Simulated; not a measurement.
# AuOs2, PBE: a self-consistent calculation at fixed positions

Program: an electronic-structure code (development build), plane waves with its own PAW datasets. The cell is a known structure type with other elements put in, then strained and with its atoms displaced. It was generated, and needn't be a real material.

## Input

Lengths are in Å, energies in eV and positions fractional. Keys for the starting density, mixing and convergence are left out.

```yaml
crystal:
  lattice:
    - [1.665, 2.865123, -0.076871]
    - [-1.657477, 2.86078, -0.071399]
    - [-0.011548, -2.050046, 5.42487]
  atoms:
    - { symbol: Au, position: [0.100953, 0.980502, 0.003763] }
    - { symbol: Os, position: [0.245962, 0.243193, 0.769165] }
    - { symbol: Os, position: [0.759507, 0.799608, 0.279793] }
kpoints:
  mp_grid: { grid: [6, 6, 4], shift: [0.5, 0.0, 0.0] }
magnetization:
  spin_polarized: false
scf:
  occupations: { method: fermi_dirac }
  lower_state_search: "off"
hamiltonian:
  pseudopotentials: { kind: paw }
  xc: pbe
basis:
  ecutwfc: 420
```

## Result

- Free energy: -35907.1267 eV per cell, -11969.0422 eV per atom (its zero depends on the PAW datasets)
- Energy extrapolated to zero smearing: -35907.0382 eV per cell
- Valence electrons: 51
- k-points at the start of the run: 72
- Spin: not polarised

Electrons near each atom are the smooth valence density's integral over a sphere (radii in Å: Au 1.40, Os 1.40). The spheres may overlap, only waves up to 11 Å⁻¹ are summed, and the values aren't ionic charges.

| Atom | Electrons |
|---|---|
| Au 1 | 19.43 |
| Os 2 | 15.44 |
| Os 3 | 15.02 |

Long-wave Fourier components of the smooth valence density, as its integral over the cell times exp(-iG·r), in electrons:

| h k l | d, Å | Re | Im |
|---|---|---|---|
| 0 0 1 | 5.370 | 15.2 | -0.25 |
| 1 1 -1 | 2.842 | 6.51 | -5.14 |
| 1 0 0 | 2.817 | 9.48 | -6.46 |
| 0 1 0 | 2.814 | 13.8 | 0.92 |
| 1 0 -1 | 2.734 | -7.52 | -8.39 |
| 0 1 -1 | 2.724 | -5.67 | 1.24 |
| 0 0 2 | 2.685 | -4.80 | 4.37 |
| 1 1 0 | 2.652 | -6.29 | -2.75 |
| 1 1 -2 | 2.392 | 21.5 | -1.98 |
| 0 1 1 | 2.312 | 20.9 | -2.75 |
| 1 0 1 | 2.309 | 19.7 | -7.52 |
| 1 0 -2 | 2.177 | 6.74 | -4.36 |
| 0 1 -2 | 2.168 | 6.40 | 1.12 |
| 1 1 1 | 2.086 | 8.93 | -4.59 |

This state isn't known to be the ground state.
